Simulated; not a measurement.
# S4TiZrScSnPt2, r2SCAN +U: a self-consistent calculation at fixed positions

Program: an electronic-structure code (development build), plane waves with its own PAW datasets. The cell is a stack of two films. It was generated, and needn't be a real material.

## Input

Lengths are in Å, energies in eV and positions fractional. Keys for the starting density, mixing and convergence are left out.

```yaml
crystal:
  lattice:
    - [3.792011, -0.006726, -0.048261]
    - [-0.01031, 6.109292, -0.069558]
    - [-0.095209, -0.089521, 7.762588]
  atoms:
    - { symbol: S, position: [0.370427, 0.596807, 0.46403] }
    - { symbol: S, position: [0.404644, 0.934348, 0.124246] }
    - { symbol: Ti, position: [0.341343, 0.241837, 0.290828] }
    - { symbol: S, position: [0.835726, 0.032887, 0.450079] }
    - { symbol: S, position: [0.898869, 0.442869, 0.143219] }
    - { symbol: Zr, position: [0.812204, 0.712847, 0.3228] }
    - { symbol: Sc, position: [0.053147, 0.416885, 0.75837] }
    - { symbol: Sn, position: [0.039326, 0.958776, 0.784112] }
    - { symbol: Pt, position: [0.538811, 0.183549, 0.803254] }
    - { symbol: Pt, position: [0.532867, 0.713878, 0.771135] }
kpoints:
  mp_grid: { grid: [5, 3, 3], shift: [0.0, 0.5, 0.5] }
magnetization:
  spin_polarized: true
scf:
  occupations: { method: fermi_dirac }
hamiltonian:
  pseudopotentials: { kind: paw }
  xc: r2scan
  hubbard:
    projectors: all-electron-ortho-atomic
    sites: [{ species: Ti, l: d, u_eff: 1.69 }]
basis:
  ecutwfc: 500
```

## Result

- Free energy: -43578.2700 eV per cell, -4357.8270 eV per atom (its zero depends on the PAW datasets)
- Energy extrapolated to zero smearing: -43578.2346 eV per cell
- Valence electrons: 109
- k-points at the start of the run: 23
- Spin: collinear
- Total spin moment of the cell: about 1.1 μB

Electrons near each atom are the smooth valence density's integral over a sphere (radii in Å: S 1.32, Ti 1.40, Zr 1.40, Sc 1.40, Sn 1.40, Pt 1.40). The spheres may overlap, only waves up to 11 Å⁻¹ are summed, and the values aren't ionic charges. The spin moments are the program's own, from other spheres that don't overlap.

| Atom | Electrons | Spin moment, μB |
|---|---|---|
| S 1 | 5.85 | -0.01 |
| S 2 | 5.48 | -0.03 |
| Ti 3 | 10.94 | 0.81 |
| S 4 | 5.70 | -0.01 |
| S 5 | 5.68 | -0.01 |
| Zr 6 | 10.91 | 0.01 |
| Sc 7 | 10.02 | 0.00 |
| Sn 8 | 13.06 | 0.00 |
| Pt 9 | 17.61 | 0.00 |
| Pt 10 | 17.40 | -0.01 |

Eigenvalues of the Hubbard occupation matrices (spin up; spin down):

- Ti 3 3d: 0.15 0.17 0.22 0.38 0.95; 0.05 0.12 0.12 0.20 0.29

Long-wave Fourier components of the smooth valence density, as its integral over the cell times exp(-iG·r), in electrons:

| h k l | d, Å | Re | Im |
|---|---|---|---|
| 0 0 1 | 7.759 | 0.38 | 23.6 |
| 0 1 0 | 6.108 | 5.35 | 0.65 |
| 0 1 -1 | 4.854 | 4.95 | -11.4 |
| 0 1 1 | 4.747 | 2.53 | 1.74 |
| 0 0 2 | 3.880 | -46.4 | 23.3 |
| 1 0 0 | 3.791 | -11.6 | 1.44 |
| 1 0 -1 | 3.440 | -1.90 | 5.40 |
| 1 0 1 | 3.373 | -3.96 | -7.02 |
| 0 1 -2 | 3.309 | -3.07 | -1.84 |
| 0 1 2 | 3.241 | 0.08 | 7.67 |
| 1 -1 0 | 3.227 | 8.05 | -1.66 |
| 1 1 0 | 3.216 | -10.9 | 1.29 |
| 0 2 0 | 3.054 | -12.5 | -6.95 |
| 1 1 -1 | 3.006 | -4.55 | -17.3 |

This state isn't known to be the ground state.
